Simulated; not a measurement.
# ZnAl2Se4, PBE: a self-consistent calculation at fixed positions

Program: an electronic-structure code (development build), plane waves with its own PAW datasets. The cell matches entry 1537366 of the Crystallography Open Database, at 1.042 times its volume per atom.

## Input

Lengths are in Å, energies in eV and positions fractional. Keys for the starting density, mixing and convergence are left out.

```yaml
crystal:
  lattice:
    - [0.0, 5.57881, 0.0]
    - [5.57881, 0.0, 0.0]
    - [2.789405, 2.789405, -5.52508]
  atoms:
    - { symbol: Zn, position: [0.0, 0.0, 0.0] }
    - { symbol: Al, position: [0.75, 0.25, 0.5] }
    - { symbol: Se, position: [0.38, 0.39, 0.74] }
    - { symbol: Se, position: [0.61, 0.12, 0.26] }
    - { symbol: Se, position: [0.88, 0.87, 0.74] }
    - { symbol: Se, position: [0.13, 0.62, 0.26] }
    - { symbol: Al, position: [0.5, 0.5, 0.0] }
kpoints:
  mp_grid: { grid: [4, 4, 3], shift: [0.0, 0.0, 0.5] }
magnetization:
  spin_polarized: false
scf:
  occupations: { method: fermi_dirac }
  lower_state_search: "off"
hamiltonian:
  pseudopotentials: { kind: paw }
  xc: pbe
basis:
  ecutwfc: 420
```

## Result

- Free energy: -26276.1728 eV per cell, -3753.7390 eV per atom (its zero depends on the PAW datasets)
- Energy extrapolated to zero smearing: -26276.1728 eV per cell
- Valence electrons: 82
- k-points at the start of the run: 26
- Spin: not polarised

Electrons near each atom are the smooth valence density's integral over a sphere (radii in Å: Zn 1.40, Al 1.40, Se 1.40). The spheres may overlap, only waves up to 11 Å⁻¹ are summed, and the values aren't ionic charges.

| Atom | Electrons |
|---|---|
| Zn 1 | 11.29 |
| Al 2 | 2.21 |
| Se 3 | 15.13 |
| Se 4 | 15.13 |
| Se 5 | 15.13 |
| Se 6 | 15.13 |
| Al 7 | 2.23 |

Long-wave Fourier components of the smooth valence density, as its integral over the cell times exp(-iG·r), in electrons:

| h k l | d, Å | Re | Im |
|---|---|---|---|
| 0 0 1 | 5.525 | 6.98 | 0.00 |
| 0 1 0 | 4.980 | 7.53 | -0.24 |
| 0 1 1 | 4.980 | 7.53 | 0.24 |
| 1 0 0 | 4.980 | 7.53 | 0.24 |
| 1 0 1 | 4.980 | 7.53 | -0.24 |
| 1 1 1 | 3.945 | 9.38 | 0.00 |
| 1 -1 0 | 3.945 | 9.38 | 0.00 |
| 1 1 0 | 3.211 | 9.91 | 45.4 |
| 1 1 2 | 3.211 | 9.91 | -45.4 |
| 1 -1 1 | 3.211 | 9.91 | 45.4 |
| 1 -1 -1 | 3.211 | 9.91 | -45.4 |
| 0 1 2 | 3.074 | 9.12 | -1.23 |
| 0 1 -1 | 3.074 | 9.12 | 1.23 |
| 1 0 2 | 3.074 | 9.12 | 1.23 |

This state isn't known to be the ground state.
